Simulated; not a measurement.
# Zr4C2S2P, PBE: a self-consistent calculation at fixed positions

Program: an electronic-structure code (development build), plane waves with its own PAW datasets. The cell is a crystal's, with a point defect. It was generated, and needn't be a real material.

## Input

Lengths are in Å, energies in eV and positions fractional. Keys for the starting density, mixing and convergence are left out.

```yaml
crystal:
  lattice:
    - [1.818827, 3.176499, 0.004731]
    - [-1.823351, 3.179111, -0.00707]
    - [0.042082, -0.004817, 13.031736]
  atoms:
    - { symbol: Zr, position: [0.305594, 0.302732, 0.094168] }
    - { symbol: Zr, position: [0.674016, 0.675641, 0.600753] }
    - { symbol: Zr, position: [0.304655, 0.343425, 0.389092] }
    - { symbol: Zr, position: [0.638711, 0.748767, 0.912285] }
    - { symbol: C, position: [0.032767, 0.98017, 0.999312] }
    - { symbol: C, position: [0.961166, 0.030041, 0.491408] }
    - { symbol: S, position: [0.718136, 0.616107, 0.255354] }
    - { symbol: S, position: [0.321465, 0.366554, 0.75195] }
    - { symbol: P, position: [0.02065, 0.001613, 0.761331] }
kpoints:
  mp_grid: { grid: [6, 6, 2], shift: [0.0, 0.5, 0.5] }
magnetization:
  spin_polarized: false
scf:
  occupations: { method: gaussian, width: 0.179 }
  lower_state_search: "off"
hamiltonian:
  pseudopotentials: { kind: paw }
  xc: pbe
total_charge: 2
basis:
  ecutwfc: 420
```

## Result

- Free energy: -19826.6451 eV per cell, -2202.9606 eV per atom (its zero depends on the PAW datasets)
- Energy extrapolated to zero smearing: -19826.6041 eV per cell
- Valence electrons: 71
- k-points at the start of the run: 36
- Spin: not polarised

Electrons near each atom are the smooth valence density's integral over a sphere (radii in Å: Zr 1.40, C 1.06, S 1.32, P 1.39). The spheres may overlap, only waves up to 11 Å⁻¹ are summed, and the values aren't ionic charges.

| Atom | Electrons |
|---|---|
| Zr 1 | 9.76 |
| Zr 2 | 9.73 |
| Zr 3 | 9.69 |
| Zr 4 | 9.99 |
| C 5 | 3.68 |
| C 6 | 3.50 |
| S 7 | 5.27 |
| S 8 | 5.92 |
| P 9 | 5.34 |

Long-wave Fourier components of the smooth valence density, as its integral over the cell times exp(-iG·r), in electrons:

| h k l | d, Å | Re | Im |
|---|---|---|---|
| 0 0 1 | 13.031 | 1.47 | 3.52 |
| 0 0 2 | 6.516 | 6.40 | 1.45 |
| 0 0 3 | 4.344 | 4.08 | -2.52 |
| 0 0 4 | 3.258 | -6.27 | -1.31 |
| 1 1 0 | 3.178 | -12.4 | -0.49 |
| 0 1 0 | 3.162 | -5.20 | 0.48 |
| 1 0 0 | 3.158 | -5.82 | -1.23 |
| 1 1 -1 | 3.088 | -7.64 | -2.72 |
| 1 1 1 | 3.087 | 3.55 | 2.28 |
| 0 1 -1 | 3.077 | 12.3 | -2.96 |
| 1 0 1 | 3.073 | -8.01 | -2.18 |
| 0 1 1 | 3.069 | -5.60 | 4.24 |
| 1 0 -1 | 3.066 | 5.84 | -1.81 |
| 1 1 -2 | 2.857 | 2.02 | -1.24 |

This state isn't known to be the ground state.
